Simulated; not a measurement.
# Zr4Br4, r2SCAN: a self-consistent calculation at fixed positions

Program: an electronic-structure code (development build), plane waves with its own PAW datasets. The cell is strained, with displaced atoms. It was generated, and needn't be a real material.

## Input

Lengths are in Å, energies in eV and positions fractional. Keys for the starting density, mixing and convergence are left out.

```yaml
crystal:
  lattice:
    - [5.140628, 2.934524, 0.040269]
    - [-1.738094, 2.977048, 0.012374]
    - [1.750797, 1.037848, 9.000089]
  atoms:
    - { symbol: Zr, position: [0.34123, 0.465313, 0.614559] }
    - { symbol: Zr, position: [0.794266, 0.009097, 0.628094] }
    - { symbol: Zr, position: [0.159527, 0.976107, 0.372866] }
    - { symbol: Zr, position: [0.714585, 0.476354, 0.384139] }
    - { symbol: Br, position: [0.048927, 0.53005, 0.174649] }
    - { symbol: Br, position: [0.599817, 0.984183, 0.198101] }
    - { symbol: Br, position: [0.407826, 0.961631, 0.838019] }
    - { symbol: Br, position: [0.899702, 0.605137, 0.856576] }
kpoints:
  mp_grid: { grid: [3, 5, 2], shift: [0.0, 0.0, 0.0] }
magnetization:
  spin_polarized: false
scf:
  occupations: { method: fermi_dirac, width: 0.0453 }
  lower_state_search: "off"
hamiltonian:
  pseudopotentials: { kind: paw }
  xc: r2scan
basis:
  ecutwfc: 500
```

## Result

- Free energy: -27958.2044 eV per cell, -3494.7756 eV per atom (its zero depends on the PAW datasets)
- Energy extrapolated to zero smearing: -27958.2002 eV per cell
- Valence electrons: 76
- k-points at the start of the run: 16
- Spin: not polarised

Electrons near each atom are the smooth valence density's integral over a sphere (radii in Å: Zr 1.40, Br 1.40). The spheres may overlap, only waves up to 11 Å⁻¹ are summed, and the values aren't ionic charges.

| Atom | Electrons |
|---|---|
| Zr 1 | 10.01 |
| Zr 2 | 10.08 |
| Zr 3 | 10.09 |
| Zr 4 | 10.37 |
| Br 5 | 6.37 |
| Br 6 | 6.30 |
| Br 7 | 6.24 |
| Br 8 | 6.16 |

Long-wave Fourier components of the smooth valence density, as its integral over the cell times exp(-iG·r), in electrons:

| h k l | d, Å | Re | Im |
|---|---|---|---|
| 0 0 1 | 8.986 | -19.5 | -1.28 |
| 1 0 0 | 5.764 | 1.10 | 4.34 |
| 1 0 1 | 5.447 | 2.00 | -5.51 |
| 0 0 2 | 4.493 | -7.64 | 2.31 |
| 1 0 -1 | 4.417 | 0.58 | 3.14 |
| 1 0 2 | 4.013 | 0.34 | 2.76 |
| 0 1 0 | 3.447 | 0.84 | 2.24 |
| 0 1 1 | 3.226 | 0.03 | 3.95 |
| 0 1 -1 | 3.211 | 0.38 | 2.64 |
| 1 0 -2 | 3.208 | 0.08 | -3.67 |
| 0 0 3 | 2.995 | 4.45 | 3.54 |
| 1 -1 0 | 2.973 | -0.08 | -2.90 |
| 2 0 1 | 2.946 | -5.83 | -0.21 |
| 1 0 3 | 2.946 | 0.75 | -2.09 |

This state isn't known to be the ground state.
